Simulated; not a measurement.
# TiGaNi2, r2SCAN: a self-consistent calculation at fixed positions

Program: an electronic-structure code (development build), plane waves with its own PAW datasets. The cell is a known structure type with other elements put in, then strained and with its atoms displaced. It was generated, and needn't be a real material.

## Input

Lengths are in Å, energies in eV and positions fractional. Keys for the starting density, mixing and convergence are left out.

```yaml
crystal:
  lattice:
    - [-0.004538, 2.961031, 2.93926]
    - [2.92312, -0.010662, 2.945385]
    - [2.918193, 2.962229, -0.005735]
  atoms:
    - { symbol: Ti, position: [0.454414, 0.508293, 0.485811] }
    - { symbol: Ga, position: [0.975178, 0.017502, 0.949373] }
    - { symbol: Ni, position: [0.219336, 0.283622, 0.274682] }
    - { symbol: Ni, position: [0.681397, 0.81374, 0.760218] }
kpoints:
  mp_grid: { grid: [5, 5, 5], shift: [0.5, 0.5, 0.5] }
magnetization:
  spin_polarized: false
scf:
  occupations: { method: cold, width: 0.1 }
  lower_state_search: "off"
hamiltonian:
  pseudopotentials: { kind: paw }
  xc: r2scan
basis:
  ecutwfc: 500
```

## Result

- Free energy: -17986.9465 eV per cell, -4496.7366 eV per atom (its zero depends on the PAW datasets)
- Energy extrapolated to zero smearing: -17986.9452 eV per cell
- Valence electrons: 61
- k-points at the start of the run: 63
- Spin: not polarised

Electrons near each atom are the smooth valence density's integral over a sphere (radii in Å: Ti 1.40, Ga 1.40, Ni 1.38). The spheres may overlap, only waves up to 11 Å⁻¹ are summed, and the values aren't ionic charges.

| Atom | Electrons |
|---|---|
| Ti 1 | 11.16 |
| Ga 2 | 12.48 |
| Ni 3 | 17.99 |
| Ni 4 | 17.97 |

Long-wave Fourier components of the smooth valence density, as the integral over the cell of the density times exp(-iG·r), in electrons:

| h k l | d, Å | Re | Im |
|---|---|---|---|
| 0 1 0 | 3.409 | 4.31 | -1.49 |
| 0 0 1 | 3.401 | -0.03 | 2.48 |
| 1 0 0 | 3.399 | -1.33 | -1.80 |
| 1 1 1 | 3.392 | 3.54 | 0.70 |
| 1 0 1 | 2.967 | -11.5 | 1.43 |
| 1 1 0 | 2.945 | -11.1 | 1.94 |
| 0 1 1 | 2.923 | -8.74 | 13.1 |
| 0 1 -1 | 2.094 | 32.6 | -7.88 |
| 2 1 1 | 2.086 | 31.1 | 10.8 |
| 1 -1 0 | 2.086 | 28.9 | 15.8 |
| 1 1 2 | 2.079 | 31.1 | 1.92 |
| 1 2 1 | 2.075 | 31.4 | -5.49 |
| 1 0 -1 | 2.075 | 31.5 | 8.64 |
| 1 -1 1 | 1.789 | -2.71 | -0.60 |

This state isn't known to be the ground state. Spin polarisation was switched off, and a magnetic state may lie much lower.
